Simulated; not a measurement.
# CrF3, PBE +U: a self-consistent calculation at fixed positions

Program: an electronic-structure code (development build), plane waves with its own PAW datasets. The cell is a known structure type with other elements put in, at an estimated volume. It was generated, and needn't be a real material.

## Input

Lengths are in Å, energies in eV and positions fractional. Keys for the starting density, mixing and convergence are left out.

```yaml
crystal:
  lattice:
    - [3.84900905, 0.0, 0.0]
    - [0.0, 3.84900905, 0.0]
    - [0.0, 0.0, 3.84900905]
  atoms:
    - { symbol: Cr, position: [0.0, 0.0, 0.0], spin: 3.0 }
    - { symbol: F, position: [0.5, 0.0, 0.0] }
    - { symbol: F, position: [0.0, 0.5, 0.0] }
    - { symbol: F, position: [0.0, 0.0, 0.5] }
kpoints:
  mp_grid: { grid: [5, 5, 5], shift: [0.0, 0.0, 0.0] }
magnetization:
  spin_polarized: true
scf:
  occupations: { method: fermi_dirac, width: 0.042 }
hamiltonian:
  pseudopotentials: { kind: paw }
  xc: pbe
  hubbard:
    projectors: all-electron-ortho-atomic
    sites: [{ species: Cr, l: d, u_eff: 2.3 }]
basis:
  ecutwfc: 420
```

## Result

- Free energy: -5803.7637 eV per cell, -1450.9409 eV per atom (its zero depends on the PAW datasets)
- Energy extrapolated to zero smearing: -5803.7637 eV per cell
- Valence electrons: 35
- k-points at the start of the run: 10
- Spin: collinear
- Total spin moment of the cell: about 3.0 μB

Electrons near each atom are the smooth valence density's integral over a sphere (radii in Å: Cr 1.40, F 0.96). The spheres may overlap, only waves up to 11 Å⁻¹ are summed, and the values aren't ionic charges. The spin moments are the program's own, from other spheres that don't overlap.

| Atom | Electrons | Spin moment, μB |
|---|---|---|
| Cr 1 | 13.99 | 2.39 |
| F 2 | 6.76 | 0.03 |
| F 3 | 6.76 | 0.03 |
| F 4 | 6.76 | 0.03 |

Eigenvalues of the Hubbard occupation matrices (spin up; spin down):

- Cr 1 3d: 0.23 0.23 0.97 0.97 0.97; 0.09 0.09 0.09 0.19 0.19

Long-wave Fourier components of the smooth valence density, as the integral over the cell of the density times exp(-iG·r), in electrons:

| h k l | d, Å | Re | Im |
|---|---|---|---|
| 0 0 1 | 3.849 | 16.4 | 0.00 |
| 0 1 0 | 3.849 | 16.4 | 0.00 |
| 1 0 0 | 3.849 | 16.4 | 0.00 |
| 0 1 1 | 2.722 | 3.39 | 0.00 |
| 0 1 -1 | 2.722 | 3.39 | 0.00 |
| 1 0 1 | 2.722 | 3.39 | 0.00 |
| 1 0 -1 | 2.722 | 3.39 | 0.00 |
| 1 1 0 | 2.722 | 3.39 | 0.00 |
| 1 -1 0 | 2.722 | 3.39 | 0.00 |
| 1 1 1 | 2.222 | -5.94 | 0.00 |
| 1 1 -1 | 2.222 | -5.94 | 0.00 |
| 1 -1 1 | 2.222 | -5.94 | 0.00 |
| 1 -1 -1 | 2.222 | -5.94 | 0.00 |
| 0 0 2 | 1.925 | 17.8 | 0.00 |

This state isn't known to be the ground state.
